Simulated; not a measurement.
# Al4Zn2Se8, revPBE: a self-consistent calculation at fixed positions

Program: an electronic-structure code (development build), plane waves with its own PAW datasets. The cell is disordered. It was generated, and needn't be a real material.

## Input

Lengths are in Å, energies in eV and positions fractional. Keys for the starting density, mixing and convergence are left out.

```yaml
crystal:
  lattice:
    - [7.244894, -0.375634, -0.13019]
    - [-0.6591, 6.350989, 0.365731]
    - [0.016799, 0.58924, 6.512389]
  atoms:
    - { symbol: Al, position: [0.507615, 0.550608, 0.18165] }
    - { symbol: Al, position: [0.463103, 0.036249, 0.668683] }
    - { symbol: Al, position: [0.179672, 0.712195, 0.050493] }
    - { symbol: Al, position: [0.994193, 0.077347, 0.676543] }
    - { symbol: Zn, position: [0.894025, 0.405038, 0.876903] }
    - { symbol: Zn, position: [0.167822, 0.696476, 0.636245] }
    - { symbol: Se, position: [0.266545, 0.016732, 0.309032] }
    - { symbol: Se, position: [0.253558, 0.289595, 0.935515] }
    - { symbol: Se, position: [0.166363, 0.39288, 0.379797] }
    - { symbol: Se, position: [0.734935, 0.272484, 0.391364] }
    - { symbol: Se, position: [0.574565, 0.067718, 0.067125] }
    - { symbol: Se, position: [0.495397, 0.482988, 0.611778] }
    - { symbol: Se, position: [0.912498, 0.945151, 0.156239] }
    - { symbol: Se, position: [0.710156, 0.764208, 0.839868] }
kpoints:
  mp_grid: { grid: [3, 3, 3], shift: [0.5, 0.0, 0.0] }
magnetization:
  spin_polarized: false
scf:
  occupations: { method: methfessel_paxton, width: 0.2043 }
  lower_state_search: "off"
hamiltonian:
  pseudopotentials: { kind: paw }
  xc: revpbe
basis:
  ecutwfc: 420
```

## Result

- Free energy: -52588.1615 eV per cell, -3756.2972 eV per atom (its zero depends on the PAW datasets)
- Energy extrapolated to zero smearing: -52588.1594 eV per cell
- Valence electrons: 164
- k-points at the start of the run: 14
- Spin: not polarised

Electrons near each atom are the smooth valence density's integral over a sphere (radii in Å: Al 1.40, Zn 1.40, Se 1.40). The spheres may overlap, only waves up to 11 Å⁻¹ are summed, and the values aren't ionic charges.

| Atom | Electrons |
|---|---|
| Al 1 | 1.77 |
| Al 2 | 1.79 |
| Al 3 | 1.83 |
| Al 4 | 1.75 |
| Zn 5 | 10.95 |
| Zn 6 | 11.06 |
| Se 7 | 14.99 |
| Se 8 | 14.90 |
| Se 9 | 14.98 |
| Se 10 | 14.85 |
| Se 11 | 14.90 |
| Se 12 | 14.86 |
| Se 13 | 14.89 |
| Se 14 | 14.93 |

Long-wave Fourier components of the smooth valence density, as its integral over the cell times exp(-iG·r), in electrons:

| h k l | d, Å | Re | Im |
|---|---|---|---|
| 1 0 0 | 7.168 | -1.80 | -4.35 |
| 0 0 1 | 6.469 | 5.78 | -6.32 |
| 0 1 0 | 6.251 | -0.09 | -21.6 |
| 1 -1 0 | 5.118 | 7.80 | 4.29 |
| 0 1 1 | 4.861 | 3.66 | -30.8 |
| 1 0 1 | 4.809 | -4.24 | 8.20 |
| 1 0 -1 | 4.796 | 9.59 | 24.6 |
| 1 1 0 | 4.388 | -8.73 | 12.8 |
| 1 -1 -1 | 4.263 | 15.6 | -4.13 |
| 0 1 -1 | 4.201 | 43.6 | 34.2 |
| 1 1 1 | 3.820 | -30.8 | -0.30 |
| 1 -1 1 | 3.804 | 5.57 | 15.5 |
| 2 0 0 | 3.584 | -28.1 | -12.9 |
| 1 1 -1 | 3.469 | -37.1 | 11.3 |

This state isn't known to be the ground state.
